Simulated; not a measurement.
# B2Na2P4K4, a composed functional: a self-consistent calculation at fixed positions

Program: an electronic-structure code (development build), plane waves with its own PAW datasets. The cell is a crystal's, with a point defect. It was generated, and needn't be a real material.

## Input

Lengths are in Å, energies in eV and positions fractional. Keys for the starting density, mixing and convergence are left out.

```yaml
crystal:
  lattice:
    - [0.005799, 4.872214, 0.014524]
    - [6.077023, -2.428827, -0.024319]
    - [-0.030666, 2.405925, -10.082223]
  atoms:
    - { symbol: B, position: [0.501683, 0.004074, 0.997347] }
    - { symbol: Na, position: [0.293089, 0.459255, 0.866709] }
    - { symbol: Na, position: [0.706257, 0.528332, 0.128644] }
    - { symbol: P, position: [0.473604, 0.298131, 0.370243] }
    - { symbol: P, position: [0.523316, 0.68859, 0.62734] }
    - { symbol: K, position: [0.00912, 0.856067, 0.824459] }
    - { symbol: K, position: [0.976394, 0.143766, 0.17924] }
    - { symbol: P, position: [0.503839, 0.509286, 0.505197] }
    - { symbol: B, position: [0.355186, 0.769216, 0.085217] }
    - { symbol: P, position: [0.642329, 0.231982, 0.91502] }
    - { symbol: K, position: [0.175988, 0.765886, 0.409409] }
    - { symbol: K, position: [0.819867, 0.234791, 0.593935] }
kpoints:
  mp_grid: { grid: [4, 3, 2], shift: [0.0, 0.0, 0.5] }
magnetization:
  spin_polarized: false
scf:
  occupations: { method: fermi_dirac }
  lower_state_search: "off"
hamiltonian:
  pseudopotentials: { kind: paw }
  xc: { exchange: { rpw86: 0.8, rpbe: 0.2 }, correlation: lyp }
basis:
  ecutwfc: 420
```

## Result

- Free energy: -12590.9957 eV per cell, -1049.2496 eV per atom (its zero depends on the PAW datasets)
- Energy extrapolated to zero smearing: -12590.8783 eV per cell
- Valence electrons: 80
- k-points at the start of the run: 12
- Spin: not polarised

Electrons near each atom are the smooth valence density's integral over a sphere (radii in Å: B 1.15, Na 1.40, P 1.39, K 1.40). The spheres may overlap, only waves up to 11 Å⁻¹ are summed, and the values aren't ionic charges.

| Atom | Electrons |
|---|---|
| B 1 | 3.27 |
| Na 2 | 8.36 |
| Na 3 | 8.33 |
| P 4 | 4.89 |
| P 5 | 5.32 |
| K 6 | 7.86 |
| K 7 | 7.85 |
| P 8 | 5.94 |
| B 9 | 2.55 |
| P 10 | 4.99 |
| K 11 | 7.88 |
| K 12 | 7.88 |

Long-wave Fourier components of the smooth valence density, as the integral over the cell of the density times exp(-iG·r), in electrons:

| h k l | d, Å | Re | Im |
|---|---|---|---|
| 0 0 1 | 10.089 | 3.60 | 1.20 |
| 0 1 0 | 6.080 | -8.48 | -1.91 |
| 0 1 -1 | 5.209 | 2.11 | -1.35 |
| 0 1 1 | 5.206 | -1.14 | -1.83 |
| 0 0 2 | 5.045 | 4.33 | 0.93 |
| 1 0 0 | 4.422 | -0.48 | 1.43 |
| 1 -1 0 | 4.415 | 2.23 | -0.67 |
| 1 0 1 | 4.411 | 3.02 | 0.47 |
| 1 -1 1 | 4.405 | -0.39 | -0.25 |
| 0 1 -2 | 3.883 | 2.32 | -0.61 |
| 0 1 2 | 3.881 | -9.33 | 1.14 |
| 1 0 -1 | 3.765 | -2.56 | 1.37 |
| 1 -1 -1 | 3.760 | 12.1 | -1.05 |
| 1 0 2 | 3.745 | 11.7 | 0.27 |

This state isn't known to be the ground state.
